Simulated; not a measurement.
# NC2OH5, a composed functional: a self-consistent calculation at fixed positions

Program: an electronic-structure code (development build), plane waves with its own PAW datasets. The system is an isolated atom, molecule or cluster in a periodic box.

## Input

Lengths are in Å, energies in eV and positions fractional. Keys for the starting density, mixing and convergence are left out.

```yaml
crystal:
  lattice:
    - [12.809655, 0.0, 0.0]
    - [0.0, 10.949458, 0.0]
    - [0.0, 0.0, 12.042828]
  atoms:
    - { symbol: "N", position: [0.584392667, 0.510756218, 0.441783703] }
    - { symbol: C, position: [0.512822056, 0.478868601, 0.522764009] }
    - { symbol: C, position: [0.399191092, 0.492632163, 0.486877784] }
    - { symbol: O, position: [0.535826301, 0.484605166, 0.623124046] }
    - { symbol: H, position: [0.645685062, 0.585490701, 0.483123055] }
    - { symbol: H, position: [0.567099933, 0.572507265, 0.376875954] }
    - { symbol: H, position: [0.376753814, 0.566838529, 0.459520595] }
    - { symbol: H, position: [0.354314938, 0.444932302, 0.552560314] }
    - { symbol: H, position: [0.395403361, 0.414509299, 0.41319075] }
kpoints:
  mp_grid: { grid: [1, 1, 1], shift: [0, 0, 0] }
magnetization:
  spin_polarized: true
scf:
  occupations: { method: fermi_dirac }
hamiltonian:
  pseudopotentials: { kind: paw }
  xc: { exchange: pbe, correlation: pbe, exx: { coeff: 0.154 } }
total_charge: -1
basis:
  ecutwfc: 420
```

## Result

- Free energy: -1532.3814 eV per cell, -170.2646 eV per atom (its zero depends on the PAW datasets)
- Valence electrons: 25
- k-points at the start of the run: 1
- Spin: collinear
- Total spin moment of the cell: about 0.8 μB

Electrons near each atom are the smooth valence density's integral over a sphere (radii in Å: N 1.02, C 1.06, O 0.95, H 0.66). The spheres may overlap, only waves up to 11 Å⁻¹ are summed, and the values aren't ionic charges. The spin moments are the program's own, from other spheres that don't overlap.

| Atom | Electrons | Spin moment, μB |
|---|---|---|
| N 1 | 5.34 | 0.01 |
| C 2 | 5.23 | 0.02 |
| C 3 | 4.68 | 0.00 |
| O 4 | 5.92 | 0.01 |
| H 5 | 0.66 | 0.01 |
| H 6 | 0.88 | 0.00 |
| H 7 | 1.11 | 0.00 |
| H 8 | 0.85 | 0.00 |
| H 9 | 0.73 | 0.00 |

Long-wave Fourier components of the smooth valence density, as its integral over the cell times exp(-iG·r), in electrons:

| h k l | d, Å | Re | Im |
|---|---|---|---|
| 1 0 0 | 12.810 | -20.7 | 1.07 |
| 0 0 1 | 12.043 | -20.9 | 1.46 |
| 0 1 0 | 10.950 | -22.8 | -0.38 |
| 1 0 1 | 8.774 | 17.5 | -2.43 |
| 1 0 -1 | 8.774 | 17.8 | 1.36 |
| 1 1 0 | 8.323 | 18.6 | -0.47 |
| 1 -1 0 | 8.323 | 20.4 | -1.62 |
| 0 1 1 | 8.101 | 20.5 | -1.34 |
| 0 1 -1 | 8.101 | 18.7 | 2.08 |
| 1 1 1 | 6.847 | -16.4 | 2.34 |
| 1 1 -1 | 6.847 | -15.3 | -2.25 |
| 1 -1 1 | 6.847 | -16.5 | 2.68 |
| 1 -1 -1 | 6.847 | -18.3 | -0.70 |
| 2 0 0 | 6.405 | 12.2 | -2.64 |

This state isn't known to be the ground state.
